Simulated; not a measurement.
# IrEr, PBE: a self-consistent calculation at fixed positions

Program: an electronic-structure code (development build), plane waves with its own PAW datasets. The cell is a known structure type with other elements put in, then strained and with its atoms displaced. It was generated, and needn't be a real material.

## Input

Lengths are in Å, energies in eV and positions fractional. Keys for the starting density, mixing and convergence are left out.

```yaml
crystal:
  lattice:
    - [3.427628, -0.080469, -0.003481]
    - [-0.080469, 3.578536, 0.023386]
    - [-0.003481, 0.023386, 3.686275]
  atoms:
    - { symbol: Ir, position: [0.978276, 0.982529, 0.997289] }
    - { symbol: Er, position: [0.496981, 0.524158, 0.472659] }
kpoints:
  mp_grid: { grid: [5, 5, 5], shift: [0.5, 0.5, 0.0] }
magnetization:
  spin_polarized: false
scf:
  occupations: { method: fermi_dirac }
  lower_state_search: "off"
hamiltonian:
  pseudopotentials: { kind: paw }
  xc: pbe
basis:
  ecutwfc: 420
```

## Result

- Free energy: -24022.1313 eV per cell, -12011.0656 eV per atom (its zero depends on the PAW datasets)
- Energy extrapolated to zero smearing: -24021.8374 eV per cell
- Valence electrons: 39
- k-points at the start of the run: 63
- Spin: not polarised

Electrons near each atom are the smooth valence density's integral over a sphere (radii in Å: Ir 1.40, Er 1.40). The spheres may overlap, only waves up to 11 Å⁻¹ are summed, and the values aren't ionic charges.

| Atom | Electrons |
|---|---|
| Ir 1 | 15.75 |
| Er 2 | 20.01 |

Long-wave Fourier components of the smooth valence density, as the integral over the cell of the density times exp(-iG·r), in electrons:

| h k l | d, Å | Re | Im |
|---|---|---|---|
| 0 0 1 | 3.686 | -4.25 | -2.61 |
| 0 1 0 | 3.575 | -4.36 | 3.74 |
| 1 0 0 | 3.425 | -4.59 | 1.25 |
| 0 1 1 | 2.583 | 21.4 | 1.33 |
| 0 1 -1 | 2.550 | 20.4 | -3.32 |
| 1 -1 0 | 2.532 | 20.9 | 2.40 |
| 1 0 -1 | 2.511 | 20.6 | -0.96 |
| 1 0 1 | 2.507 | 20.5 | 3.65 |
| 1 1 0 | 2.418 | 19.7 | 0.27 |
| 1 -1 -1 | 2.097 | -4.66 | 0.07 |
| 1 -1 1 | 2.077 | -4.04 | -3.33 |
| 1 1 1 | 2.029 | -4.83 | 1.10 |
| 1 1 -1 | 2.015 | -4.30 | 4.40 |
| 0 0 2 | 1.843 | 13.5 | 3.27 |

This state isn't known to be the ground state. Spin polarisation was switched off, and a magnetic state may lie much lower.
